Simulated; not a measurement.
# Mo6NaSe8, a composed functional: a self-consistent calculation at fixed positions

Program: an electronic-structure code (development build), plane waves with its own PAW datasets. The cell is strained, with displaced atoms. It was generated, and needn't be a real material.

## Input

Lengths are in Å, energies in eV and positions fractional. Keys for the starting density, mixing and convergence are left out.

```yaml
crystal:
  lattice:
    - [4.820131, 2.788925, 3.962845]
    - [-4.816336, 2.801125, 3.949563]
    - [0.012462, -5.596204, 3.960558]
  atoms:
    - { symbol: Mo, position: [0.436975, 0.552718, 0.258306] }
    - { symbol: Mo, position: [0.233392, 0.397452, 0.544073] }
    - { symbol: Mo, position: [0.566502, 0.223744, 0.421791] }
    - { symbol: Mo, position: [0.589958, 0.455003, 0.762222] }
    - { symbol: Mo, position: [0.796324, 0.554706, 0.451835] }
    - { symbol: Mo, position: [0.431753, 0.742664, 0.6221] }
    - { symbol: Na, position: [0.001009, 0.976216, 0.992718] }
    - { symbol: Se, position: [0.735011, 0.392834, 0.13657] }
    - { symbol: Se, position: [0.102349, 0.772711, 0.369118] }
    - { symbol: Se, position: [0.353813, 0.11659, 0.750873] }
    - { symbol: Se, position: [0.252265, 0.608117, 0.885084] }
    - { symbol: Se, position: [0.871989, 0.238893, 0.618633] }
    - { symbol: Se, position: [0.628532, 0.900213, 0.247392] }
    - { symbol: Se, position: [0.237398, 0.231764, 0.254687] }
    - { symbol: Se, position: [0.764515, 0.75453, 0.769018] }
kpoints:
  mp_grid: { grid: [3, 3, 3], shift: [0.0, 0.5, 0.0] }
magnetization:
  spin_polarized: false
scf:
  occupations: { method: fermi_dirac }
  lower_state_search: "off"
hamiltonian:
  pseudopotentials: { kind: paw }
  xc: { exchange: r2scan, correlation: pbesol }
basis:
  ecutwfc: 500
```

## Result

- Free energy: -75219.9854 eV per cell, -5014.6657 eV per atom (its zero depends on the PAW datasets)
- Energy extrapolated to zero smearing: -75219.8699 eV per cell
- Valence electrons: 221
- k-points at the start of the run: 14
- Spin: not polarised

Electrons near each atom are the smooth valence density's integral over a sphere (radii in Å: Mo 1.40, Na 1.40, Se 1.40). The spheres may overlap, only waves up to 11 Å⁻¹ are summed, and the values aren't ionic charges.

| Atom | Electrons |
|---|---|
| Mo 1 | 12.75 |
| Mo 2 | 12.89 |
| Mo 3 | 12.90 |
| Mo 4 | 12.91 |
| Mo 5 | 12.78 |
| Mo 6 | 12.81 |
| Na 7 | 8.24 |
| Se 8 | 15.34 |
| Se 9 | 15.03 |
| Se 10 | 15.15 |
| Se 11 | 15.25 |
| Se 12 | 15.28 |
| Se 13 | 15.06 |
| Se 14 | 15.37 |
| Se 15 | 15.34 |

Long-wave Fourier components of the smooth valence density, as its integral over the cell times exp(-iG·r), in electrons:

| h k l | d, Å | Re | Im |
|---|---|---|---|
| 0 0 1 | 6.856 | -33.3 | 0.43 |
| 1 0 0 | 6.835 | -27.3 | 1.83 |
| 0 1 0 | 6.829 | -30.0 | -2.45 |
| 1 0 1 | 4.848 | 5.58 | -1.49 |
| 1 1 0 | 4.844 | 7.41 | -0.56 |
| 0 1 -1 | 4.843 | 13.9 | 11.1 |
| 0 1 1 | 4.834 | 1.63 | 6.83 |
| 1 0 -1 | 4.833 | 2.55 | 0.56 |
| 1 -1 0 | 4.818 | 14.2 | -6.64 |
| 1 1 1 | 3.958 | 19.6 | 1.26 |
| 1 1 -1 | 3.955 | 1.79 | 0.32 |
| 1 -1 1 | 3.949 | 4.96 | 3.36 |
| 1 -1 -1 | 3.935 | 15.1 | -0.95 |
| 0 0 2 | 3.428 | -37.5 | 5.09 |

This state isn't known to be the ground state.
